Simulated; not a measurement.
# O4Bi2K2, a composed functional: a self-consistent calculation at fixed positions

Program: an electronic-structure code (development build), plane waves with its own PAW datasets. The cell is strained, with displaced atoms. It was generated, and needn't be a real material.

## Input

Lengths are in Å, energies in eV and positions fractional. Keys for the starting density, mixing and convergence are left out.

```yaml
crystal:
  lattice:
    - [4.109147, 3.978544, -0.104163]
    - [4.094352, -3.963884, 0.069212]
    - [3.603551, 0.11392, -4.933791]
  atoms:
    - { symbol: O, position: [0.551408, 0.9092, 0.691695] }
    - { symbol: O, position: [0.090879, 0.456625, 0.815362] }
    - { symbol: O, position: [0.479025, 0.121032, 0.245638] }
    - { symbol: O, position: [0.913187, 0.54139, 0.191313] }
    - { symbol: Bi, position: [0.131051, 0.892776, 0.773574] }
    - { symbol: Bi, position: [0.814535, 0.153903, 0.230231] }
    - { symbol: K, position: [0.640404, 0.396899, 0.733011] }
    - { symbol: K, position: [0.335928, 0.640574, 0.265966] }
kpoints:
  mp_grid: { grid: [4, 4, 4], shift: [0.5, 0.5, 0.5] }
magnetization:
  spin_polarized: false
scf:
  occupations: { method: gaussian, width: 0.1263 }
  lower_state_search: "off"
hamiltonian:
  pseudopotentials: { kind: paw }
  xc:
    exchange: { pbe: { weight: 1.0, kappa: 0.952, mu: 0.22 } }
    correlation: pbesol
basis:
  ecutwfc: 420
```

## Result

- Free energy: -30198.3008 eV per cell, -3774.7876 eV per atom (its zero depends on the PAW datasets)
- Energy extrapolated to zero smearing: -30198.3008 eV per cell
- Valence electrons: 72
- k-points at the start of the run: 32
- Spin: not polarised

Electrons near each atom are the smooth valence density's integral over a sphere (radii in Å: O 0.95, Bi 1.40, K 1.40). The spheres may overlap, only waves up to 11 Å⁻¹ are summed, and the values aren't ionic charges.

| Atom | Electrons |
|---|---|
| O 1 | 5.57 |
| O 2 | 5.56 |
| O 3 | 5.72 |
| O 4 | 5.60 |
| Bi 5 | 12.63 |
| Bi 6 | 13.12 |
| K 7 | 7.89 |
| K 8 | 7.87 |

Long-wave Fourier components of the smooth valence density, as the integral over the cell of the density times exp(-iG·r), in electrons:

| h k l | d, Å | Re | Im |
|---|---|---|---|
| 0 1 0 | 5.134 | 3.29 | -2.03 |
| 1 0 0 | 5.020 | 2.85 | 2.43 |
| 0 0 1 | 4.915 | 4.01 | -0.51 |
| 1 0 1 | 4.864 | 18.0 | 1.96 |
| 0 1 1 | 4.714 | -12.8 | 0.08 |
| 1 1 1 | 4.082 | 6.66 | 0.27 |
| 1 -1 0 | 3.968 | -19.9 | -1.63 |
| 1 1 0 | 3.301 | 9.75 | 1.65 |
| 1 -1 1 | 3.156 | 10.2 | 5.78 |
| 1 -1 -1 | 3.024 | -12.8 | -8.42 |
| 1 1 2 | 3.001 | -13.6 | 1.43 |
| 0 1 -1 | 2.966 | 5.03 | -2.32 |
| 1 0 -1 | 2.888 | -0.95 | -2.42 |
| 2 0 1 | 2.857 | 32.7 | 5.10 |

This state isn't known to be the ground state.
